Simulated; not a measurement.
# Yb2Cu8P6, r2SCAN: a self-consistent calculation at fixed positions

Program: an electronic-structure code (development build), plane waves with its own PAW datasets. The cell is a known structure type with other elements put in, at an estimated volume. It was generated, and needn't be a real material.

## Input

Lengths are in Å, energies in eV and positions fractional. Keys for the starting density, mixing and convergence are left out.

```yaml
crystal:
  lattice:
    - [5.67037885, 0.0, 0.0]
    - [0.0, 5.67037885, 0.0]
    - [0.0, 0.0, 7.20345069]
  atoms:
    - { symbol: Yb, position: [0.25, 0.25, 0.02013] }
    - { symbol: Yb, position: [0.75, 0.75, 0.97987] }
    - { symbol: Cu, position: [0.48269, 0.01731, 0.67259] }
    - { symbol: Cu, position: [0.48269, 0.48269, 0.67259] }
    - { symbol: Cu, position: [0.01731, 0.48269, 0.67259] }
    - { symbol: Cu, position: [0.01731, 0.01731, 0.67259] }
    - { symbol: Cu, position: [0.98269, 0.98269, 0.32741] }
    - { symbol: Cu, position: [0.98269, 0.51731, 0.32741] }
    - { symbol: Cu, position: [0.51731, 0.51731, 0.32741] }
    - { symbol: Cu, position: [0.51731, 0.98269, 0.32741] }
    - { symbol: P, position: [0.75, 0.25, 0.8466] }
    - { symbol: P, position: [0.25, 0.75, 0.8466] }
    - { symbol: P, position: [0.25, 0.75, 0.1534] }
    - { symbol: P, position: [0.75, 0.25, 0.1534] }
    - { symbol: P, position: [0.25, 0.25, 0.4756] }
    - { symbol: P, position: [0.75, 0.75, 0.5244] }
kpoints:
  mp_grid: { grid: [3, 3, 3], shift: [0.5, 0.5, 0.5] }
magnetization:
  spin_polarized: false
scf:
  occupations: { method: fermi_dirac }
  lower_state_search: standard
hamiltonian:
  pseudopotentials: { kind: paw }
  xc: r2scan
basis:
  ecutwfc: 500
```

## Result

- Free energy: -85224.5388 eV per cell, -5326.5337 eV per atom (its zero depends on the PAW datasets)
- Energy extrapolated to zero smearing: -85224.4199 eV per cell
- Valence electrons: 230
- k-points at the start of the run: 6
- Spin: not polarised

Electrons near each atom are the smooth valence density's integral over a sphere (radii in Å: Yb 1.40, Cu 1.40, P 1.39). The spheres may overlap, only waves up to 11 Å⁻¹ are summed, and the values aren't ionic charges.

| Atom | Electrons |
|---|---|
| Yb 1 | 22.13 |
| Yb 2 | 22.13 |
| Cu 3 | 18.96 |
| Cu 4 | 18.96 |
| Cu 5 | 18.96 |
| Cu 6 | 18.96 |
| Cu 7 | 18.96 |
| Cu 8 | 18.96 |
| Cu 9 | 18.96 |
| Cu 10 | 18.96 |
| P 11 | 4.90 |
| P 12 | 4.90 |
| P 13 | 4.90 |
| P 14 | 4.90 |
| P 15 | 4.97 |
| P 16 | 4.97 |

Long-wave Fourier components of the smooth valence density, as its integral over the cell times exp(-iG·r), in electrons:

| h k l | d, Å | Re | Im |
|---|---|---|---|
| 0 0 1 | 7.204 | -22.3 | 0.00 |
| 0 1 1 | 4.456 | 6.84 | 0.00 |
| 0 1 -1 | 4.456 | -6.84 | 0.00 |
| 1 0 1 | 4.456 | 6.84 | 0.00 |
| 1 0 -1 | 4.456 | -6.84 | 0.00 |
| 1 1 0 | 4.010 | -33.9 | 0.00 |
| 1 -1 0 | 4.010 | 33.9 | 0.00 |
| 0 0 2 | 3.602 | -34.4 | 0.00 |
| 1 1 1 | 3.503 | -24.6 | 0.00 |
| 1 1 -1 | 3.503 | -24.6 | 0.00 |
| 1 -1 1 | 3.503 | 24.6 | 0.00 |
| 1 -1 -1 | 3.503 | 24.6 | 0.00 |
| 0 1 2 | 3.040 | -17.8 | 0.00 |
| 0 1 -2 | 3.040 | 17.8 | 0.00 |

This state isn't known to be the ground state.
